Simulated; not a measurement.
# Ba2CaTeO6, r2SCAN: a self-consistent calculation at fixed positions

Program: an electronic-structure code (development build), plane waves with its own PAW datasets. The cell is a known structure type with other elements put in, at an estimated volume, with no exact symmetry. It was generated, and needn't be a real material.

## Input

Lengths are in Å, energies in eV and positions fractional. Keys for the starting density, mixing and convergence are left out.

```yaml
crystal:
  lattice:
    - [0.06211883, 4.28053581, 4.23292698]
    - [4.29246987, 0.04684727, 4.24819854]
    - [4.31559971, 4.3189372, 0.02371744]
  atoms:
    - { symbol: Ba, position: [0.222472, 0.23831, 0.229224] }
    - { symbol: Ba, position: [0.791842, 0.766316, 0.704176] }
    - { symbol: Ca, position: [0.99342, 0.95936, 0.038759] }
    - { symbol: Te, position: [0.512454, 0.519996, 0.47195] }
    - { symbol: O, position: [0.675002, 0.280276, 0.297224] }
    - { symbol: O, position: [0.27672, 0.692597, 0.293622] }
    - { symbol: O, position: [0.284035, 0.742001, 0.736209] }
    - { symbol: O, position: [0.730476, 0.265301, 0.695515] }
    - { symbol: O, position: [0.248011, 0.228941, 0.739222] }
    - { symbol: O, position: [0.706107, 0.7364, 0.295599] }
kpoints:
  mp_grid: { grid: [4, 4, 4], shift: [0.5, 0.5, 0.5] }
magnetization:
  spin_polarized: false
scf:
  occupations: { method: fermi_dirac }
  lower_state_search: "off"
hamiltonian:
  pseudopotentials: { kind: paw }
  xc: r2scan
basis:
  ecutwfc: 500
```

## Result

- Free energy: -24164.2340 eV per cell, -2416.4234 eV per atom (its zero depends on the PAW datasets)
- Energy extrapolated to zero smearing: -24164.2340 eV per cell
- Valence electrons: 82
- k-points at the start of the run: 32
- Spin: not polarised

Electrons near each atom are the smooth valence density's integral over a sphere (radii in Å: Ba 1.40, Ca 1.40, Te 1.40, O 0.95). The spheres may overlap, only waves up to 11 Å⁻¹ are summed, and the values aren't ionic charges.

| Atom | Electrons |
|---|---|
| Ba 1 | 7.33 |
| Ba 2 | 7.35 |
| Ca 3 | 8.71 |
| Te 4 | 15.86 |
| O 5 | 5.84 |
| O 6 | 5.87 |
| O 7 | 5.67 |
| O 8 | 5.76 |
| O 9 | 5.61 |
| O 10 | 5.93 |

Long-wave Fourier components of the smooth valence density, as its integral over the cell times exp(-iG·r), in electrons:

| h k l | d, Å | Re | Im |
|---|---|---|---|
| 1 1 1 | 4.969 | -8.88 | -0.05 |
| 0 0 1 | 4.932 | -13.1 | -3.62 |
| 0 1 0 | 4.897 | -7.26 | 3.05 |
| 1 0 0 | 4.874 | -8.66 | 0.36 |
| 1 0 1 | 4.276 | 19.3 | -1.62 |
| 0 1 1 | 4.272 | 18.7 | 2.06 |
| 1 1 0 | 4.229 | 18.2 | -0.54 |
| 1 1 2 | 3.053 | 13.4 | 2.98 |
| 1 2 1 | 3.019 | 11.8 | 2.47 |
| 2 1 1 | 3.009 | 12.1 | -2.71 |
| 0 1 -1 | 3.004 | 12.7 | -3.91 |
| 1 -1 0 | 2.993 | 13.9 | -0.97 |
| 1 0 -1 | 2.992 | 13.4 | -6.89 |
| 1 2 2 | 2.595 | 0.02 | -0.36 |

This state isn't known to be the ground state.
